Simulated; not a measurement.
# Zn4Au2Cu2, PBE: a self-consistent calculation at fixed positions

Program: an electronic-structure code (development build), plane waves with its own PAW datasets. The cell is strained, with displaced atoms. It was generated, and needn't be a real material.

## Input

Lengths are in Å, energies in eV and positions fractional. Keys for the starting density, mixing and convergence are left out.

```yaml
crystal:
  lattice:
    - [-3.01213, 6.586514, 2.932106]
    - [3.044642, -0.154799, 3.274215]
    - [2.812418, 3.154688, 0.077426]
  atoms:
    - { symbol: Zn, position: [0.131798, 0.370358, 0.290449] }
    - { symbol: Zn, position: [0.61897, 0.863944, 0.202757] }
    - { symbol: Zn, position: [0.406775, 0.158355, 0.749908] }
    - { symbol: Zn, position: [0.879463, 0.62432, 0.721433] }
    - { symbol: Au, position: [0.005181, 0.00522, 0.979763] }
    - { symbol: Au, position: [0.507184, 0.551233, 0.003458] }
    - { symbol: Cu, position: [0.263252, 0.75736, 0.464728] }
    - { symbol: Cu, position: [0.76218, 0.243452, 0.445875] }
kpoints:
  mp_grid: { grid: [3, 5, 5], shift: [0.0, 0.0, 0.0] }
magnetization:
  spin_polarized: false
scf:
  occupations: { method: fermi_dirac }
  lower_state_search: "off"
hamiltonian:
  pseudopotentials: { kind: paw }
  xc: pbe
basis:
  ecutwfc: 420
```

## Result

- Free energy: -52825.1055 eV per cell, -6603.1382 eV per atom (its zero depends on the PAW datasets)
- Energy extrapolated to zero smearing: -52825.0752 eV per cell
- Valence electrons: 124
- k-points at the start of the run: 38
- Spin: not polarised

Electrons near each atom are the smooth valence density's integral over a sphere (radii in Å: Zn 1.40, Au 1.40, Cu 1.40). The spheres may overlap, only waves up to 11 Å⁻¹ are summed, and the values aren't ionic charges.

| Atom | Electrons |
|---|---|
| Zn 1 | 11.40 |
| Zn 2 | 11.60 |
| Zn 3 | 11.36 |
| Zn 4 | 11.35 |
| Au 5 | 17.93 |
| Au 6 | 18.14 |
| Cu 7 | 18.47 |
| Cu 8 | 18.48 |

Long-wave Fourier components of the smooth valence density, as its integral over the cell times exp(-iG·r), in electrons:

| h k l | d, Å | Re | Im |
|---|---|---|---|
| 1 0 0 | 7.050 | -1.91 | 1.08 |
| 0 1 0 | 3.917 | 0.27 | 2.98 |
| 1 -1 0 | 3.800 | -3.73 | 6.25 |
| 1 0 1 | 3.788 | -4.69 | 4.45 |
| 0 1 1 | 3.571 | 3.69 | 6.39 |
| 1 1 1 | 3.560 | -8.15 | -10.6 |
| 2 0 0 | 3.525 | -0.27 | 2.21 |
| 0 0 1 | 3.424 | -4.86 | -6.63 |
| 2 0 1 | 3.256 | 21.5 | 5.10 |
| 1 1 0 | 3.141 | 19.3 | -4.80 |
| 2 -1 0 | 2.967 | 0.80 | -2.95 |
| 1 -1 -1 | 2.908 | 16.6 | -5.30 |
| 2 1 1 | 2.892 | 13.8 | 4.56 |
| 1 0 -1 | 2.662 | -4.13 | 1.73 |

This state isn't known to be the ground state.
